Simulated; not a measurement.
# La2Fe2As2O2, PBE +U: a self-consistent calculation at fixed positions

Program: an electronic-structure code (development build), plane waves with its own PAW datasets. The cell is strained, with displaced atoms. It was generated, and needn't be a real material.

## Input

Lengths are in Å, energies in eV and positions fractional. Keys for the starting density, mixing and convergence are left out.

```yaml
crystal:
  lattice:
    - [3.999261, -0.076553, -0.098276]
    - [-0.076553, 4.068087, -0.087456]
    - [-0.212875, -0.189438, 8.758248]
  atoms:
    - { symbol: La, position: [0.267004, 0.222439, 0.14889] }
    - { symbol: La, position: [0.754906, 0.746743, 0.85971] }
    - { symbol: Fe, position: [0.76694, 0.254751, 0.504974] }
    - { symbol: Fe, position: [0.28174, 0.767692, 0.495564] }
    - { symbol: As, position: [0.273029, 0.285321, 0.653721] }
    - { symbol: As, position: [0.734664, 0.72671, 0.353095] }
    - { symbol: O, position: [0.741988, 0.247342, 0.00158] }
    - { symbol: O, position: [0.234406, 0.744637, 0.998511] }
kpoints:
  mp_grid: { grid: [5, 5, 2], shift: [0.5, 0.5, 0.5] }
magnetization:
  spin_polarized: false
scf:
  occupations: { method: fermi_dirac }
  lower_state_search: "off"
hamiltonian:
  pseudopotentials: { kind: paw }
  xc: pbe
  hubbard:
    projectors: all-electron-ortho-atomic
    sites: [{ species: As, l: p, u_eff: 6.11 }]
basis:
  ecutwfc: 420
```

## Result

- Free energy: -32308.7997 eV per cell, -4038.6000 eV per atom (its zero depends on the PAW datasets)
- Energy extrapolated to zero smearing: -32308.7216 eV per cell
- Valence electrons: 96
- k-points at the start of the run: 25
- Spin: not polarised

Electrons near each atom are the smooth valence density's integral over a sphere (radii in Å: La 1.40, Fe 1.40, As 1.40, O 0.95). The spheres may overlap, only waves up to 11 Å⁻¹ are summed, and the values aren't ionic charges.

| Atom | Electrons |
|---|---|
| La 1 | 8.27 |
| La 2 | 8.32 |
| Fe 3 | 15.76 |
| Fe 4 | 15.78 |
| As 5 | 14.39 |
| As 6 | 14.46 |
| O 7 | 5.70 |
| O 8 | 5.72 |

Eigenvalues of the Hubbard occupation matrices (for one spin):

- As 5 4p: 0.65 0.65 0.67
- As 6 4p: 0.65 0.66 0.68

Long-wave Fourier components of the smooth valence density, as its integral over the cell times exp(-iG·r), in electrons:

| h k l | d, Å | Re | Im |
|---|---|---|---|
| 0 0 1 | 8.744 | -23.8 | 0.10 |
| 0 0 2 | 4.372 | 26.8 | 0.42 |
| 0 1 0 | 4.063 | -2.49 | 0.19 |
| 1 0 0 | 3.993 | -4.29 | 0.33 |
| 0 1 -1 | 3.749 | -8.48 | 1.54 |
| 1 0 -1 | 3.703 | -6.37 | -0.56 |
| 0 1 1 | 3.623 | 12.1 | -1.75 |
| 1 0 1 | 3.566 | 11.9 | -0.13 |
| 0 1 -2 | 3.045 | 30.4 | 1.12 |
| 1 0 -2 | 3.025 | 25.6 | 0.63 |
| 0 0 3 | 2.915 | -1.52 | -0.54 |
| 0 1 2 | 2.912 | -25.5 | 1.09 |
| 1 -1 0 | 2.906 | -4.02 | 0.44 |
| 1 0 2 | 2.878 | -24.2 | 2.03 |

This state isn't known to be the ground state.
